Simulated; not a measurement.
# O3VCr, r2SCAN0: a self-consistent calculation at fixed positions

Program: an electronic-structure code (development build), plane waves with its own PAW datasets. The cell is a known structure type with other elements put in, at an estimated volume, with no exact symmetry. It was generated, and needn't be a real material.

## Input

Lengths are in Å, energies in eV and positions fractional. Keys for the starting density, mixing and convergence are left out.

```yaml
crystal:
  lattice:
    - [5.00555985, 0.0, 0.0]
    - [2.39372792, 4.89269601, 0.0]
    - [-2.4261131, 1.15615049, 4.163983]
  atoms:
    - { symbol: O, position: [0.3546, 0.2248, 0.9717], spin: 0.0 }
    - { symbol: V, position: [0.2087, 0.9368, 0.852], spin: 2.0 }
    - { symbol: O, position: [0.0112, 0.7636, 0.5628], spin: 0.0 }
    - { symbol: O, position: [0.2734, 0.7679, 0.2073], spin: 0.0 }
    - { symbol: Cr, position: [0.2214, 0.429, 0.3612], spin: 3.0 }
kpoints:
  mp_grid: { grid: [5, 4, 4], shift: [0, 0, 0] }
magnetization:
  spin_polarized: true
scf:
  occupations: { method: fermi_dirac }
hamiltonian:
  pseudopotentials: { kind: paw }
  xc: r2scan0
basis:
  ecutwfc: 500
```

## Result

- Free energy: -7998.2993 eV per cell, -1599.6599 eV per atom (its zero depends on the PAW datasets)
- Energy extrapolated to zero smearing: -7998.2993 eV per cell
- Valence electrons: 45
- k-points at the start of the run: 42
- Spin: collinear
- Total spin moment of the cell: about 5.0 μB

Electrons near each atom are the smooth valence density's integral over a sphere (radii in Å: O 0.95, V 1.40, Cr 1.40). The spheres may overlap, only waves up to 11 Å⁻¹ are summed, and the values aren't ionic charges. The spin moments are the program's own, from other spheres that don't overlap.

| Atom | Electrons | Spin moment, μB |
|---|---|---|
| O 1 | 5.53 | -0.21 |
| V 2 | 12.63 | 0.95 |
| O 3 | 5.61 | -0.20 |
| O 4 | 5.62 | -0.21 |
| Cr 5 | 12.55 | 3.36 |

Long-wave Fourier components of the smooth valence density, as its integral over the cell times exp(-iG·r), in electrons:

| h k l | d, Å | Re | Im |
|---|---|---|---|
| 0 1 0 | 4.714 | 1.13 | 4.68 |
| 0 0 1 | 4.164 | 0.68 | -2.68 |
| 1 0 -1 | 4.124 | -3.25 | -6.81 |
| 1 1 0 | 4.123 | 0.86 | 7.69 |
| 1 0 0 | 3.778 | 5.49 | -28.7 |
| 1 1 -1 | 3.656 | -5.16 | -16.1 |
| 0 1 1 | 3.642 | 9.15 | 10.1 |
| 0 1 -1 | 2.774 | 12.0 | -14.3 |
| 1 -1 -1 | 2.744 | -15.3 | -11.1 |
| 1 2 0 | 2.696 | 13.0 | 1.03 |
| 1 1 1 | 2.514 | 9.60 | -6.54 |
| 2 1 -1 | 2.501 | -8.06 | -4.70 |
| 1 0 -2 | 2.478 | -13.2 | 3.65 |
| 1 -1 0 | 2.416 | 0.02 | -5.40 |

This state isn't known to be the ground state. A hybrid can settle in a wrong state on a partly filled d or f shell, so these values are doubtful.
